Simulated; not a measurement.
# ZnAgF3Mn, PBE +U: a self-consistent calculation at fixed positions

Program: an electronic-structure code (development build), plane waves with its own PAW datasets. The cell is a crystal's, with a point defect. It was generated, and needn't be a real material.

## Input

Lengths are in Å, energies in eV and positions fractional. Keys for the starting density, mixing and convergence are left out.

```yaml
crystal:
  lattice:
    - [4.106767, -0.062224, 0.004778]
    - [-0.062224, 4.15, -0.016338]
    - [0.004778, -0.016338, 4.072743]
  atoms:
    - { symbol: Zn, position: [0.491807, 0.500594, 0.499637] }
    - { symbol: Ag, position: [0.994983, 0.999251, 0.000895] }
    - { symbol: F, position: [0.505207, 0.500899, 0.008213] }
    - { symbol: F, position: [0.991926, 0.491832, 0.503237] }
    - { symbol: F, position: [0.502881, 0.997364, 0.505026] }
    - { symbol: Mn, position: [0.837798, 0.148263, 0.504926] }
kpoints:
  mp_grid: { grid: [5, 4, 5], shift: [0.5, 0.5, 0.5] }
magnetization:
  spin_polarized: true
scf:
  occupations: { method: methfessel_paxton, width: 0.128 }
hamiltonian:
  pseudopotentials: { kind: paw }
  xc: pbe
  hubbard:
    projectors: all-electron-ortho-atomic
    sites: [{ species: Mn, l: d, u_eff: 2.85 }]
basis:
  ecutwfc: 420
```

## Result

- Free energy: -17222.6264 eV per cell, -2870.4377 eV per atom (its zero depends on the PAW datasets)
- Energy extrapolated to zero smearing: -17222.6265 eV per cell
- Valence electrons: 67
- k-points at the start of the run: 50
- Spin: collinear
- Total spin moment of the cell: about 3.0 μB

Electrons near each atom are the smooth valence density's integral over a sphere (radii in Å: Zn 1.40, Ag 1.40, F 0.96, Mn 1.40). The spheres may overlap, only waves up to 11 Å⁻¹ are summed, and the values aren't ionic charges. The spin moments are the program's own, from other spheres that don't overlap.

| Atom | Electrons | Spin moment, μB |
|---|---|---|
| Zn 1 | 11.93 | -0.01 |
| Ag 2 | 18.33 | 0.08 |
| F 3 | 6.70 | -0.01 |
| F 4 | 7.03 | 0.05 |
| F 5 | 7.12 | 0.05 |
| Mn 6 | 18.69 | 1.99 |

Eigenvalues of the Hubbard occupation matrices (spin up; spin down):

- Mn 6 3d: 0.51 0.94 0.96 0.96 0.99; 0.11 0.12 0.14 0.34 0.75

Long-wave Fourier components of the smooth valence density, as its integral over the cell times exp(-iG·r), in electrons:

| h k l | d, Å | Re | Im |
|---|---|---|---|
| 0 1 0 | 4.149 | 6.62 | -9.92 |
| 1 0 0 | 4.105 | 5.71 | 11.0 |
| 0 0 1 | 4.073 | -12.5 | 0.25 |
| 1 -1 0 | 2.963 | 11.7 | 10.4 |
| 0 1 -1 | 2.918 | 8.89 | 8.00 |
| 0 1 1 | 2.895 | 9.33 | 8.91 |
| 1 0 1 | 2.894 | 9.56 | -7.74 |
| 1 0 -1 | 2.888 | 10.1 | -8.40 |
| 1 1 0 | 2.875 | 25.5 | 1.01 |
| 1 -1 1 | 2.404 | 20.3 | -9.19 |
| 1 -1 -1 | 2.388 | 20.7 | -7.83 |
| 1 1 -1 | 2.353 | 7.93 | -0.19 |
| 1 1 1 | 2.344 | 7.85 | -0.76 |
| 0 2 0 | 2.074 | 25.6 | -6.99 |

This state isn't known to be the ground state.
